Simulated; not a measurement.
# Cr4Se4, r2SCAN with spin-orbit coupling: a self-consistent calculation at fixed positions

Program: an electronic-structure code (development build), plane waves with its own PAW datasets. The cell is a known structure type with other elements put in, at an estimated volume. It was generated, and needn't be a real material.

## Input

Lengths are in Å, energies in eV and positions fractional. Keys for the starting density, mixing and convergence are left out.

```yaml
crystal:
  lattice:
    - [0.0, 6.367894, 0.0]
    - [-1.838253, 3.183947, 5.381087]
    - [1.838253, 3.183947, 5.381087]
  atoms:
    - { symbol: Cr, position: [0.0, 0.0, 0.0], spin: 3, spin_axis: [0.28207, 0.48855, 0.82569] }
    - { symbol: Cr, position: [0.5, 0.5, 0.5], spin: 3, spin_axis: [0.28207, 0.48855, 0.82569] }
    - { symbol: Cr, position: [0.25, 0.75, 0.75], spin: 3, spin_axis: [0.28207, 0.48855, 0.82569] }
    - { symbol: Cr, position: [0.75, 0.25, 0.25], spin: 3, spin_axis: [0.28207, 0.48855, 0.82569] }
    - { symbol: Se, position: [0.20835, 0.12505, 0.12495] }
    - { symbol: Se, position: [0.70835, 0.62505, 0.62495] }
    - { symbol: Se, position: [0.29165, 0.37505, 0.37495] }
    - { symbol: Se, position: [0.79165, 0.87505, 0.87495] }
kpoints:
  mp_grid: { grid: [4, 5, 5], shift: [0.0, 0.5, 0.5] }
magnetization:
  noncollinear: true
  spin_orbit: true
scf:
  occupations: { method: fermi_dirac }
hamiltonian:
  pseudopotentials: { kind: paw_fr }
  xc: r2scan
basis:
  ecutwfc: 500
```

## Result

- Free energy: -35429.8343 eV per cell, -4428.7293 eV per atom (its zero depends on the PAW datasets)
- Energy extrapolated to zero smearing: -35429.7610 eV per cell
- Valence electrons: 120
- k-points at the start of the run: 100
- Spin: spinor wavefunctions
- Total spin moment of the cell: about (3.8, 6.5, 11.1) μB

Electrons near each atom are the smooth valence density's integral over a sphere (radii in Å: Cr 1.40, Se 1.40). The spheres may overlap, only waves up to 11 Å⁻¹ are summed, and the values aren't ionic charges. The spin moments are the program's own, under a smooth weight round each atom that overlaps its neighbours', so an atom can show some of a neighbour's spin and they needn't add up to the total.

| Atom | Electrons | Spin moment (x, y, z), μB |
|---|---|---|
| Cr 1 | 13.53 | 0.83, 1.44, 2.44 |
| Cr 2 | 13.53 | 0.83, 1.44, 2.44 |
| Cr 3 | 13.53 | 0.83, 1.44, 2.44 |
| Cr 4 | 13.53 | 0.83, 1.44, 2.44 |
| Se 5 | 15.40 | 0.02, 0.03, 0.05 |
| Se 6 | 15.40 | 0.02, 0.03, 0.05 |
| Se 7 | 15.40 | 0.02, 0.03, 0.05 |
| Se 8 | 15.40 | 0.02, 0.03, 0.05 |

Long-wave Fourier components of the smooth valence density, as its integral over the cell times exp(-iG·r), in electrons:

| h k l | d, Å | Re | Im |
|---|---|---|---|
| 1 1 0 | 3.184 | 16.5 | 0.01 |
| 1 0 1 | 3.184 | 16.5 | -0.01 |
| 2 1 1 | 3.184 | 16.6 | 0.00 |
| 1 0 -1 | 2.740 | 35.5 | -0.01 |
| 1 1 2 | 2.740 | -35.5 | -0.01 |
| 1 2 1 | 2.740 | -35.5 | 0.01 |
| 1 -1 0 | 2.740 | 35.5 | 0.01 |
| 2 0 0 | 2.740 | -35.5 | 0.00 |
| 2 2 2 | 2.740 | 35.5 | 0.00 |
| 0 2 2 | 2.691 | -5.64 | 0.00 |
| 1 2 3 | 2.055 | 43.3 | 0.00 |
| 1 3 2 | 2.055 | 43.3 | 0.00 |
| 1 -2 -1 | 2.055 | 43.3 | 0.00 |
| 1 -1 -2 | 2.055 | 43.3 | 0.00 |

This state isn't known to be the ground state.
